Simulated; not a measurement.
# Cs4Si2As4, ωPBEh: a self-consistent calculation at fixed positions

Program: an electronic-structure code (development build), plane waves with its own PAW datasets. The cell matches entry 1008523 of the Crystallography Open Database, at 0.996 times its volume per atom.

## Input

Lengths are in Å, energies in eV and positions fractional. Keys for the starting density, mixing and convergence are left out.

```yaml
crystal:
  lattice:
    - [0.0, 0.0, 6.412123]
    - [7.203651, -3.780856, 3.206062]
    - [7.203651, 3.780856, -3.206062]
  atoms:
    - { symbol: Cs, position: [0.3356, 0.0173, 0.6885] }
    - { symbol: Cs, position: [0.6644, 0.9827, 0.3115] }
    - { symbol: Cs, position: [0.1644, 0.6885, 0.0173] }
    - { symbol: Cs, position: [0.8356, 0.3115, 0.9827] }
    - { symbol: Si, position: [0.25, 0.5, 0.5] }
    - { symbol: Si, position: [0.75, 0.5, 0.5] }
    - { symbol: As, position: [0.3458, 0.7452, 0.4368] }
    - { symbol: As, position: [0.6542, 0.2548, 0.5632] }
    - { symbol: As, position: [0.1542, 0.4368, 0.7452] }
    - { symbol: As, position: [0.8458, 0.5632, 0.2548] }
kpoints:
  mp_grid: { grid: [2, 2, 2], shift: [0, 0, 0] }
magnetization:
  spin_polarized: false
scf:
  occupations: { method: fermi_dirac }
hamiltonian:
  pseudopotentials: { kind: paw }
  xc: wpbeh
basis:
  ecutwfc: 420
```

## Result

The hybrid ran on the mesh above. Its free energy and density were then corrected to a 4×3×3 mesh, by adding the change that a PBE run showed between the two meshes.

- Free energy: -43393.5877 eV per cell, -4339.3588 eV per atom (its zero depends on the PAW datasets)
- Valence electrons: 104
- k-points at the start of the run: 5
- Spin: not polarised

Electrons near each atom are the smooth valence density's integral over a sphere (radii in Å: Cs 1.40, Si 1.40, As 1.40). The spheres may overlap, only waves up to 11 Å⁻¹ are summed, and the values aren't ionic charges.

| Atom | Electrons |
|---|---|
| Cs 1 | 6.69 |
| Cs 2 | 6.69 |
| Cs 3 | 6.69 |
| Cs 4 | 6.69 |
| Si 5 | 3.52 |
| Si 6 | 3.52 |
| As 7 | 14.20 |
| As 8 | 14.20 |
| As 9 | 14.20 |
| As 10 | 14.20 |

Long-wave Fourier components of the smooth valence density, as its integral over the cell times exp(-iG·r), in electrons:

| h k l | d, Å | Re | Im |
|---|---|---|---|
| 0 1 1 | 7.204 | 21.8 | 0.00 |
| 0 0 1 | 6.696 | -23.9 | 0.00 |
| 0 1 0 | 6.696 | -23.9 | 0.00 |
| 0 1 2 | 4.054 | -8.70 | 0.00 |
| 0 2 1 | 4.054 | -8.70 | 0.00 |
| 1 0 -2 | 4.046 | -20.4 | 0.00 |
| 1 1 1 | 4.046 | -20.4 | 0.00 |
| 1 2 0 | 4.046 | 20.4 | 0.00 |
| 1 -1 -1 | 4.046 | 20.4 | 0.00 |
| 0 1 -1 | 3.781 | -21.5 | 0.00 |
| 0 2 2 | 3.602 | -40.4 | 0.00 |
| 0 0 2 | 3.348 | -2.13 | 0.00 |
| 0 2 0 | 3.348 | -2.13 | 0.00 |
| 2 1 -1 | 3.206 | 53.9 | 0.00 |

This state isn't known to be the ground state.
